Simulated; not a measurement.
# Bi8Pt12S8, r2SCAN: a self-consistent calculation at fixed positions

Program: an electronic-structure code (development build), plane waves with its own PAW datasets. The cell is strained, with displaced atoms. It was generated, and needn't be a real material.

## Input

Lengths are in Å, energies in eV and positions fractional. Keys for the starting density, mixing and convergence are left out.

```yaml
crystal:
  lattice:
    - [-0.262894, 8.503707, 8.549306]
    - [4.33433, -4.35984, 4.251192]
    - [4.251586, 4.187021, -4.341267]
  atoms:
    - { symbol: Bi, position: [0.265477, 0.750391, 0.248121] }
    - { symbol: Bi, position: [0.758283, 0.244209, 0.769046] }
    - { symbol: Bi, position: [0.003968, 0.001066, 0.965903] }
    - { symbol: Bi, position: [0.491817, 0.505243, 0.528612] }
    - { symbol: Bi, position: [0.994271, 0.477318, 0.46236] }
    - { symbol: Bi, position: [0.516529, 0.998885, 0.014563] }
    - { symbol: Bi, position: [0.252324, 0.255753, 0.765778] }
    - { symbol: Bi, position: [0.722621, 0.771734, 0.265504] }
    - { symbol: Pt, position: [0.115975, 0.368221, 0.146901] }
    - { symbol: Pt, position: [0.633091, 0.89378, 0.635742] }
    - { symbol: Pt, position: [0.381558, 0.611194, 0.815612] }
    - { symbol: Pt, position: [0.882347, 0.095686, 0.356335] }
    - { symbol: Pt, position: [0.132202, 0.091662, 0.37804] }
    - { symbol: Pt, position: [0.629603, 0.623131, 0.900451] }
    - { symbol: Pt, position: [0.110544, 0.638541, 0.865895] }
    - { symbol: Pt, position: [0.637591, 0.145241, 0.370861] }
    - { symbol: Pt, position: [0.253698, 0.076823, 0.028652] }
    - { symbol: Pt, position: [0.766511, 0.478948, 0.519117] }
    - { symbol: Pt, position: [0.477701, 0.714642, 0.272971] }
    - { symbol: Pt, position: [0.979216, 0.227003, 0.77479] }
    - { symbol: S, position: [0.482987, 0.058229, 0.529073] }
    - { symbol: S, position: [0.966401, 0.510972, 0.03965] }
    - { symbol: S, position: [0.999782, 0.929679, 0.513986] }
    - { symbol: S, position: [0.47044, 0.472793, 0.993108] }
    - { symbol: S, position: [0.2618, 0.324042, 0.292044] }
    - { symbol: S, position: [0.77521, 0.806178, 0.773564] }
    - { symbol: S, position: [0.251659, 0.729611, 0.682045] }
    - { symbol: S, position: [0.734823, 0.220699, 0.174869] }
kpoints:
  mp_grid: { grid: [2, 3, 3], shift: [0.5, 0.0, 0.0] }
magnetization:
  spin_polarized: false
scf:
  occupations: { method: fermi_dirac }
  lower_state_search: "off"
hamiltonian:
  pseudopotentials: { kind: paw }
  xc: r2scan
basis:
  ecutwfc: 500
```

## Result

- Free energy: -256979.6312 eV per cell, -9177.8440 eV per atom (its zero depends on the PAW datasets)
- Energy extrapolated to zero smearing: -256979.4882 eV per cell
- Valence electrons: 384
- k-points at the start of the run: 9
- Spin: not polarised

Electrons near each atom are the smooth valence density's integral over a sphere (radii in Å: Bi 1.40, Pt 1.40, S 1.32). The spheres may overlap, only waves up to 11 Å⁻¹ are summed, and the values aren't ionic charges.

| Atom | Electrons |
|---|---|
| Bi 1 | 12.73 |
| Bi 2 | 12.74 |
| Bi 3 | 12.79 |
| Bi 4 | 12.86 |
| Bi 5 | 12.73 |
| Bi 6 | 12.67 |
| Bi 7 | 12.70 |
| Bi 8 | 12.78 |
| Pt 9 | 17.39 |
| Pt 10 | 17.18 |
| Pt 11 | 17.50 |
| Pt 12 | 16.93 |
| Pt 13 | 16.91 |
| Pt 14 | 16.95 |
| Pt 15 | 16.87 |
| Pt 16 | 17.35 |
| Pt 17 | 17.10 |
| Pt 18 | 16.89 |
| Pt 19 | 17.15 |
| Pt 20 | 17.17 |
| S 21 | 5.32 |
| S 22 | 5.40 |
| S 23 | 5.37 |
| S 24 | 5.70 |
| S 25 | 5.79 |
| S 26 | 5.45 |
| S 27 | 5.46 |
| S 28 | 5.60 |

Long-wave Fourier components of the smooth valence density, as its integral over the cell times exp(-iG·r), in electrons:

| h k l | d, Å | Re | Im |
|---|---|---|---|
| 1 0 0 | 12.050 | 1.35 | 3.14 |
| 0 1 0 | 7.048 | 2.23 | -9.86 |
| 0 0 1 | 6.957 | -1.85 | 0.34 |
| 1 -1 0 | 6.171 | 8.36 | 64.6 |
| 1 0 -1 | 6.128 | 10.1 | -44.6 |
| 0 1 -1 | 6.059 | 4.23 | 39.9 |
| 2 0 0 | 6.025 | 0.32 | -44.8 |
| 1 1 0 | 6.000 | 8.95 | -46.8 |
| 1 0 1 | 5.927 | -2.95 | -46.5 |
| 1 1 -1 | 5.426 | -6.18 | -11.0 |
| 1 -1 1 | 5.401 | 10.7 | 4.14 |
| 2 -1 0 | 4.655 | -8.33 | -21.8 |
| 2 0 -1 | 4.644 | 11.6 | -10.7 |
| 2 1 0 | 4.508 | -5.01 | -2.68 |

This state isn't known to be the ground state.
